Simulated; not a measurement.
# Ba6Zn3N6, r2SCAN: a self-consistent calculation at fixed positions

Program: an electronic-structure code (development build), plane waves with its own PAW datasets. The cell is a slab in vacuum. It was generated, and needn't be a real material.

## Input

Lengths are in Å, energies in eV and positions fractional. Keys for the starting density, mixing and convergence are left out.

```yaml
crystal:
  lattice:
    - [4.061005, 0.0, 0.0]
    - [2.022811, -6.693814, 0.0]
    - [0.0, 0.0, 21.80386]
  atoms:
    - { symbol: Ba, position: [0.272587, 0.466468, 0.148344] }
    - { symbol: Ba, position: [0.181721, 0.642604, 0.326081] }
    - { symbol: Ba, position: [0.058783, 0.842569, 0.500815] }
    - { symbol: Ba, position: [0.642288, 0.719372, 0.026388] }
    - { symbol: Ba, position: [0.536169, 0.909143, 0.205717] }
    - { symbol: Ba, position: [0.436442, 0.09501, 0.383132] }
    - { symbol: Zn, position: [0.952701, 0.084324, 0.088877] }
    - { symbol: Zn, position: [0.867143, 0.278449, 0.266987] }
    - { symbol: Zn, position: [0.751236, 0.46696, 0.440003] }
    - { symbol: "N", position: [0.088485, 0.842884, 0.113362] }
    - { symbol: "N", position: [0.982953, 0.02963, 0.290889] }
    - { symbol: "N", position: [0.907472, 0.204752, 0.467401] }
    - { symbol: "N", position: [0.830702, 0.341028, 0.060388] }
    - { symbol: "N", position: [0.740632, 0.535746, 0.240122] }
    - { symbol: "N", position: [0.637367, 0.720832, 0.418465] }
kpoints:
  mp_grid: { grid: [5, 3, 1], shift: [0.5, 0.5, 0.0] }
magnetization:
  spin_polarized: false
scf:
  occupations: { method: fermi_dirac }
  lower_state_search: "off"
hamiltonian:
  pseudopotentials: { kind: paw }
  xc: r2scan
basis:
  ecutwfc: 500
```

## Result

- Free energy: -48078.2165 eV per cell, -3205.2144 eV per atom (its zero depends on the PAW datasets)
- Energy extrapolated to zero smearing: -48078.1985 eV per cell
- Valence electrons: 126
- k-points at the start of the run: 8
- Spin: not polarised

Electrons near each atom are the smooth valence density's integral over a sphere (radii in Å: Ba 1.40, Zn 1.40, N 1.02). The spheres may overlap, only waves up to 11 Å⁻¹ are summed, and the values aren't ionic charges.

| Atom | Electrons |
|---|---|
| Ba 1 | 7.43 |
| Ba 2 | 7.42 |
| Ba 3 | 7.42 |
| Ba 4 | 7.38 |
| Ba 5 | 7.43 |
| Ba 6 | 7.44 |
| Zn 7 | 12.31 |
| Zn 8 | 12.26 |
| Zn 9 | 12.09 |
| N 10 | 4.89 |
| N 11 | 4.85 |
| N 12 | 4.70 |
| N 13 | 4.69 |
| N 14 | 4.81 |
| N 15 | 4.85 |

Long-wave Fourier components of the smooth valence density, as its integral over the cell times exp(-iG·r), in electrons:

| h k l | d, Å | Re | Im |
|---|---|---|---|
| 0 0 1 | 21.804 | -7.40 | -75.0 |
| 0 0 2 | 10.902 | 7.54 | -0.42 |
| 0 0 3 | 7.268 | -6.50 | -25.3 |
| 0 1 0 | 6.694 | 0.53 | -0.64 |
| 0 1 1 | 6.399 | -0.39 | 0.52 |
| 0 1 -1 | 6.399 | 10.0 | -0.29 |
| 0 1 2 | 5.704 | 1.52 | -0.22 |
| 0 1 -2 | 5.704 | -0.01 | 15.0 |
| 0 0 4 | 5.451 | 8.43 | -3.06 |
| 0 1 3 | 4.924 | 0.52 | -2.12 |
| 0 1 -3 | 4.924 | -0.76 | -0.25 |
| 0 0 5 | 4.361 | -13.8 | -27.9 |
| 0 1 4 | 4.227 | -9.24 | -13.6 |
| 0 1 -4 | 4.227 | -0.94 | 11.0 |

This state isn't known to be the ground state.
